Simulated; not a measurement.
# Ba4As4Zn2, a composed functional: a self-consistent calculation at fixed positions

Program: an electronic-structure code (development build), plane waves with its own PAW datasets. The cell is a known structure type with other elements put in, at an estimated volume. It was generated, and needn't be a real material.

## Input

Lengths are in Å, energies in eV and positions fractional. Keys for the starting density, mixing and convergence are left out.

```yaml
crystal:
  lattice:
    - [0.0, 0.0, 6.642685]
    - [6.74462, -3.432154, 3.321342]
    - [6.74462, 3.432154, -3.321342]
  atoms:
    - { symbol: Ba, position: [0.29777, 0.06494, 0.66048] }
    - { symbol: Ba, position: [0.70223, 0.93506, 0.33952] }
    - { symbol: Ba, position: [0.20223, 0.66048, 0.06494] }
    - { symbol: Ba, position: [0.79777, 0.33952, 0.93506] }
    - { symbol: As, position: [0.29336, 0.81765, 0.40437] }
    - { symbol: As, position: [0.70664, 0.18235, 0.59563] }
    - { symbol: As, position: [0.20664, 0.40437, 0.81765] }
    - { symbol: As, position: [0.79336, 0.59563, 0.18235] }
    - { symbol: Zn, position: [0.25, 0.5, 0.5] }
    - { symbol: Zn, position: [0.75, 0.5, 0.5] }
kpoints:
  mp_grid: { grid: [4, 3, 3], shift: [0.5, 0.5, 0.5] }
magnetization:
  spin_polarized: false
scf:
  occupations: { method: cold, width: 0.021 }
  lower_state_search: "off"
hamiltonian:
  pseudopotentials: { kind: paw }
  xc: { exchange: { slater: 0.13, rpbe: 0.87 }, correlation: pbe }
basis:
  ecutwfc: 420
```

## Result

- Free energy: -49722.2770 eV per cell, -4972.2277 eV per atom (its zero depends on the PAW datasets)
- Energy extrapolated to zero smearing: -49722.2770 eV per cell
- Valence electrons: 124
- k-points at the start of the run: 12
- Spin: not polarised

Electrons near each atom are the smooth valence density's integral over a sphere (radii in Å: Ba 1.40, As 1.40, Zn 1.40). The spheres may overlap, only waves up to 11 Å⁻¹ are summed, and the values aren't ionic charges.

| Atom | Electrons |
|---|---|
| Ba 1 | 7.38 |
| Ba 2 | 7.38 |
| Ba 3 | 7.38 |
| Ba 4 | 7.38 |
| As 5 | 14.06 |
| As 6 | 14.06 |
| As 7 | 14.06 |
| As 8 | 14.06 |
| Zn 9 | 11.26 |
| Zn 10 | 11.26 |

Long-wave Fourier components of the smooth valence density, as the integral over the cell of the density times exp(-iG·r), in electrons:

| h k l | d, Å | Re | Im |
|---|---|---|---|
| 0 1 1 | 6.745 | 27.1 | 0.00 |
| 0 0 1 | 6.118 | -27.2 | 0.00 |
| 0 1 0 | 6.118 | -27.2 | 0.00 |
| 1 -1 -1 | 3.896 | 25.6 | 0.00 |
| 1 0 -2 | 3.896 | -25.6 | 0.00 |
| 1 1 1 | 3.896 | -25.6 | 0.00 |
| 1 2 0 | 3.896 | 25.6 | 0.00 |
| 0 1 2 | 3.761 | -17.1 | 0.00 |
| 0 2 1 | 3.761 | -17.1 | 0.00 |
| 0 1 -1 | 3.432 | -33.8 | 0.00 |
| 0 2 2 | 3.372 | -38.9 | 0.00 |
| 2 1 -1 | 3.321 | 41.9 | 0.00 |
| 0 0 2 | 3.059 | 12.6 | 0.00 |
| 0 2 0 | 3.059 | 12.6 | 0.00 |

This state isn't known to be the ground state.
